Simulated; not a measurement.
# Yb8As6, a composed functional: a self-consistent calculation at fixed positions

Program: an electronic-structure code (development build), plane waves with its own PAW datasets. The cell is a slab in vacuum. It was generated, and needn't be a real material.

## Input

Lengths are in Å, energies in eV and positions fractional. Keys for the starting density, mixing and convergence are left out.

```yaml
crystal:
  lattice:
    - [7.790941, 0.0, 0.0]
    - [-2.480315, -7.134928, 0.0]
    - [0.0, 0.0, 18.94416]
  atoms:
    - { symbol: Yb, position: [0.249269, 0.2154, 0.148453] }
    - { symbol: Yb, position: [0.477087, 0.489137, 0.309337] }
    - { symbol: Yb, position: [0.756698, 0.235727, 0.05858] }
    - { symbol: Yb, position: [0.898681, 0.773524, 0.256922] }
    - { symbol: Yb, position: [0.012122, 0.634641, 0.102049] }
    - { symbol: Yb, position: [0.903523, 0.242877, 0.265536] }
    - { symbol: Yb, position: [0.479771, 0.963093, 0.230429] }
    - { symbol: Yb, position: [0.510405, 0.650447, 0.097437] }
    - { symbol: As, position: [0.868424, 0.973313, 0.135484] }
    - { symbol: As, position: [0.137378, 0.367217, 0.02175] }
    - { symbol: As, position: [0.345301, 0.942418, 0.052347] }
    - { symbol: As, position: [0.22852, 0.567785, 0.218351] }
    - { symbol: As, position: [0.23086, 0.100175, 0.311885] }
    - { symbol: As, position: [0.622246, 0.403881, 0.182897] }
kpoints:
  mp_grid: { grid: [3, 3, 1], shift: [0.5, 0.0, 0.0] }
magnetization:
  spin_polarized: false
scf:
  occupations: { method: fermi_dirac, width: 0.0864 }
  lower_state_search: "off"
hamiltonian:
  pseudopotentials: { kind: paw }
  xc:
    exchange: { pbe: { weight: 1.0, kappa: 0.558, mu: 0.2389 } }
    correlation: { pbe: { weight: 1.0, beta: 0.0432 } }
basis:
  ecutwfc: 420
```

## Result

- Free energy: -139812.8687 eV per cell, -9986.6335 eV per atom (its zero depends on the PAW datasets)
- Energy extrapolated to zero smearing: -139812.5181 eV per cell
- Valence electrons: 282
- k-points at the start of the run: 5
- Spin: not polarised

Electrons near each atom are the smooth valence density's integral over a sphere (radii in Å: Yb 1.40, As 1.40). The spheres may overlap, only waves up to 11 Å⁻¹ are summed, and the values aren't ionic charges.

| Atom | Electrons |
|---|---|
| Yb 1 | 22.06 |
| Yb 2 | 22.06 |
| Yb 3 | 22.03 |
| Yb 4 | 22.02 |
| Yb 5 | 22.04 |
| Yb 6 | 21.99 |
| Yb 7 | 21.99 |
| Yb 8 | 22.01 |
| As 9 | 14.13 |
| As 10 | 13.92 |
| As 11 | 13.90 |
| As 12 | 14.15 |
| As 13 | 13.99 |
| As 14 | 14.19 |

Long-wave Fourier components of the smooth valence density, as the integral over the cell of the density times exp(-iG·r), in electrons:

| h k l | d, Å | Re | Im |
|---|---|---|---|
| 0 0 1 | 18.944 | 108 | -208 |
| 0 0 2 | 9.472 | -69.3 | -97.3 |
| 1 0 0 | 7.359 | -2.53 | -11.0 |
| 0 1 0 | 7.135 | -12.2 | -19.2 |
| 1 0 1 | 6.860 | 1.46 | 3.22 |
| 1 0 -1 | 6.860 | 11.8 | -7.37 |
| 0 1 1 | 6.677 | -15.3 | -0.49 |
| 0 1 -1 | 6.677 | 2.15 | -11.6 |
| 0 0 3 | 6.315 | -2.93 | 0.60 |
| 1 -1 0 | 6.250 | 7.82 | 9.01 |
| 1 -1 1 | 5.935 | -23.9 | -6.71 |
| 1 -1 -1 | 5.935 | -24.0 | 31.1 |
| 1 0 2 | 5.811 | 9.53 | -6.58 |
| 1 0 -2 | 5.811 | 2.83 | 2.10 |

This state isn't known to be the ground state.
